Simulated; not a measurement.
# Sb2Ni6, PBEsol: a self-consistent calculation at fixed positions

Program: an electronic-structure code (development build), plane waves with its own PAW datasets. The cell is strained, with displaced atoms. It was generated, and needn't be a real material.

## Input

Lengths are in Å, energies in eV and positions fractional. Keys for the starting density, mixing and convergence are left out.

```yaml
crystal:
  lattice:
    - [5.416886, 0.023261, -0.072114]
    - [0.0187, 4.432193, 0.053456]
    - [-0.061007, 0.056252, 4.428749]
  atoms:
    - { symbol: Sb, position: [0.98073, 0.963318, 0.315773] }
    - { symbol: Sb, position: [0.489868, 0.523689, 0.677691] }
    - { symbol: Ni, position: [0.254574, 0.004703, 0.85705] }
    - { symbol: Ni, position: [0.768436, 0.980829, 0.865144] }
    - { symbol: Ni, position: [0.751312, 0.520087, 0.197165] }
    - { symbol: Ni, position: [0.236442, 0.512365, 0.131341] }
    - { symbol: Ni, position: [0.000862, 0.486902, 0.624648] }
    - { symbol: Ni, position: [0.547875, 0.961263, 0.385554] }
kpoints:
  mp_grid: { grid: [4, 4, 4], shift: [0.5, 0.5, 0.0] }
magnetization:
  spin_polarized: false
scf:
  occupations: { method: fermi_dirac }
  lower_state_search: "off"
hamiltonian:
  pseudopotentials: { kind: paw }
  xc: pbesol
basis:
  ecutwfc: 420
```

## Result

- Free energy: -47645.5998 eV per cell, -5955.7000 eV per atom (its zero depends on the PAW datasets)
- Energy extrapolated to zero smearing: -47645.4884 eV per cell
- Valence electrons: 138
- k-points at the start of the run: 32
- Spin: not polarised

Electrons near each atom are the smooth valence density's integral over a sphere (radii in Å: Sb 1.40, Ni 1.38). The spheres may overlap, only waves up to 11 Å⁻¹ are summed, and the values aren't ionic charges.

| Atom | Electrons |
|---|---|
| Sb 1 | 13.61 |
| Sb 2 | 13.42 |
| Ni 3 | 17.73 |
| Ni 4 | 17.97 |
| Ni 5 | 18.00 |
| Ni 6 | 17.82 |
| Ni 7 | 17.86 |
| Ni 8 | 17.99 |

Long-wave Fourier components of the smooth valence density, as its integral over the cell times exp(-iG·r), in electrons:

| h k l | d, Å | Re | Im |
|---|---|---|---|
| 1 0 0 | 5.415 | 3.63 | 5.44 |
| 0 1 0 | 4.431 | -0.53 | 11.5 |
| 0 0 1 | 4.426 | 3.46 | -1.81 |
| 1 0 -1 | 3.474 | -5.96 | -9.42 |
| 1 1 0 | 3.445 | -12.9 | 2.45 |
| 1 -1 0 | 3.414 | -4.70 | 9.30 |
| 1 0 1 | 3.382 | 10.4 | -6.34 |
| 0 1 1 | 3.171 | 9.30 | 8.45 |
| 0 1 -1 | 3.093 | -1.26 | -10.5 |
| 1 -1 -1 | 2.752 | 12.7 | -1.82 |
| 1 1 1 | 2.721 | 13.3 | 5.29 |
| 1 1 -1 | 2.716 | 9.03 | 3.69 |
| 2 0 0 | 2.708 | -11.7 | -2.77 |
| 1 -1 1 | 2.657 | 11.0 | -1.20 |

This state isn't known to be the ground state.
